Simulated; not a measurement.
# Se2La2, HSE06: a self-consistent calculation at fixed positions

Program: an electronic-structure code (development build), plane waves with its own PAW datasets. The cell is strained, with displaced atoms. It was generated, and needn't be a real material.

## Input

Lengths are in Å, energies in eV and positions fractional. Keys for the starting density, mixing and convergence are left out.

```yaml
crystal:
  lattice:
    - [-5.968349, 2.982032, 3.004546]
    - [2.988676, 0.008025, 3.005523]
    - [2.988254, 2.981744, 0.008447]
  atoms:
    - { symbol: Se, position: [0.217556, 0.64497, 0.756927] }
    - { symbol: Se, position: [0.735691, 0.265972, 0.210351] }
    - { symbol: La, position: [0.011479, 0.010319, 0.996501] }
    - { symbol: La, position: [0.475462, 0.476773, 0.456096] }
kpoints:
  mp_grid: { grid: [2, 3, 3], shift: [0, 0, 0] }
magnetization:
  spin_polarized: false
scf:
  occupations: { method: gaussian, width: 0.0102 }
hamiltonian:
  pseudopotentials: { kind: paw }
  xc: hse06
basis:
  ecutwfc: 420
```

## Result

The hybrid ran on the mesh above. Its free energy and density were then corrected to a 3×5×5 mesh, by adding the change that a PBE run showed between the two meshes.

- Free energy: -23457.7332 eV per cell, -5864.4333 eV per atom (its zero depends on the PAW datasets)
- Valence electrons: 54
- k-points at the start of the run: 10
- Spin: not polarised

Electrons near each atom are the smooth valence density's integral over a sphere (radii in Å: Se 1.40, La 1.40). The spheres may overlap, only waves up to 11 Å⁻¹ are summed, and the values aren't ionic charges.

| Atom | Electrons |
|---|---|
| Se 1 | 15.42 |
| Se 2 | 15.20 |
| La 3 | 8.34 |
| La 4 | 8.23 |

Long-wave Fourier components of the smooth valence density, as its integral over the cell times exp(-iG·r), in electrons:

| h k l | d, Å | Re | Im |
|---|---|---|---|
| 1 0 0 | 6.907 | 1.75 | -1.75 |
| 0 1 0 | 3.615 | -8.64 | -3.67 |
| 1 -1 -1 | 3.607 | 4.37 | 0.20 |
| 0 0 1 | 3.594 | 3.75 | -0.99 |
| 0 1 1 | 3.460 | -12.0 | -6.85 |
| 2 0 0 | 3.454 | -13.1 | -6.07 |
| 1 -1 0 | 3.448 | -12.5 | 3.00 |
| 1 0 -1 | 3.447 | -13.5 | -2.11 |
| 1 1 0 | 3.003 | 25.7 | 8.81 |
| 2 -1 -1 | 2.986 | 29.4 | -2.75 |
| 1 0 1 | 2.980 | 28.5 | 6.79 |
| 1 1 1 | 2.751 | -4.57 | -5.22 |
| 2 0 -1 | 2.744 | -5.27 | -1.65 |
| 2 -1 0 | 2.736 | 5.47 | -0.69 |

This state isn't known to be the ground state.
